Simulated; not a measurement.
# AsLa2Na3O6, r2SCAN: a self-consistent calculation at fixed positions

Program: an electronic-structure code (development build), plane waves with its own PAW datasets. The cell is a known structure type with other elements put in, then strained and with its atoms displaced. It was generated, and needn't be a real material.

## Input

Lengths are in Å, energies in eV and positions fractional. Keys for the starting density, mixing and convergence are left out.

```yaml
crystal:
  lattice:
    - [3.078358, 5.308773, 0.19548]
    - [2.724138, -5.103732, 0.007631]
    - [1.763912, -0.03757, -5.76973]
  atoms:
    - { symbol: As, position: [0.986964, 0.022783, 0.021675] }
    - { symbol: La, position: [0.714024, 0.364128, 0.009233] }
    - { symbol: La, position: [0.338513, 0.684703, 0.979602] }
    - { symbol: Na, position: [0.481355, 0.495626, 0.483804] }
    - { symbol: Na, position: [0.823465, 0.158648, 0.502951] }
    - { symbol: Na, position: [0.153163, 0.821108, 0.48969] }
    - { symbol: O, position: [0.602681, 0.927563, 0.212113] }
    - { symbol: O, position: [0.070342, 0.393996, 0.803985] }
    - { symbol: O, position: [0.338734, 0.055351, 0.783244] }
    - { symbol: O, position: [0.928047, 0.633875, 0.213068] }
    - { symbol: O, position: [0.763391, 0.755119, 0.794801] }
    - { symbol: O, position: [0.227081, 0.223741, 0.188152] }
kpoints:
  mp_grid: { grid: [4, 4, 3], shift: [0.0, 0.5, 0.5] }
magnetization:
  spin_polarized: false
scf:
  occupations: { method: fermi_dirac, width: 0.0528 }
  lower_state_search: "off"
hamiltonian:
  pseudopotentials: { kind: paw }
  xc: r2scan
basis:
  ecutwfc: 500
```

## Result

- Free energy: -25280.7277 eV per cell, -2106.7273 eV per atom (its zero depends on the PAW datasets)
- Energy extrapolated to zero smearing: -25280.7277 eV per cell
- Valence electrons: 100
- k-points at the start of the run: 24
- Spin: not polarised

Electrons near each atom are the smooth valence density's integral over a sphere (radii in Å: As 1.40, La 1.40, Na 1.40, O 0.95). The spheres may overlap, only waves up to 11 Å⁻¹ are summed, and the values aren't ionic charges.

| Atom | Electrons |
|---|---|
| As 1 | 14.25 |
| La 2 | 8.57 |
| La 3 | 8.52 |
| Na 4 | 8.26 |
| Na 5 | 8.27 |
| Na 6 | 8.35 |
| O 7 | 5.71 |
| O 8 | 5.77 |
| O 9 | 5.63 |
| O 10 | 5.74 |
| O 11 | 5.67 |
| O 12 | 5.74 |

Long-wave Fourier components of the smooth valence density, as its integral over the cell times exp(-iG·r), in electrons:

| h k l | d, Å | Re | Im |
|---|---|---|---|
| 0 0 1 | 5.825 | 14.5 | -2.21 |
| 1 -1 0 | 5.195 | 7.15 | 2.15 |
| 1 0 0 | 5.091 | 11.0 | 0.36 |
| 0 1 0 | 4.778 | 7.89 | 1.11 |
| 1 0 1 | 4.336 | 10.8 | 0.77 |
| 0 1 1 | 4.217 | 5.66 | -3.31 |
| 1 -1 -1 | 3.942 | 6.32 | 3.96 |
| 1 -1 1 | 3.816 | 5.31 | 0.73 |
| 1 0 -1 | 3.473 | 5.69 | 1.32 |
| 0 1 -1 | 3.328 | 5.12 | 0.26 |
| 2 -1 0 | 3.050 | -4.67 | -2.15 |
| 0 0 2 | 2.913 | 13.9 | -0.29 |
| 1 -2 0 | 2.850 | -5.25 | 4.14 |
| 2 -1 1 | 2.837 | 11.3 | 0.54 |

This state isn't known to be the ground state.
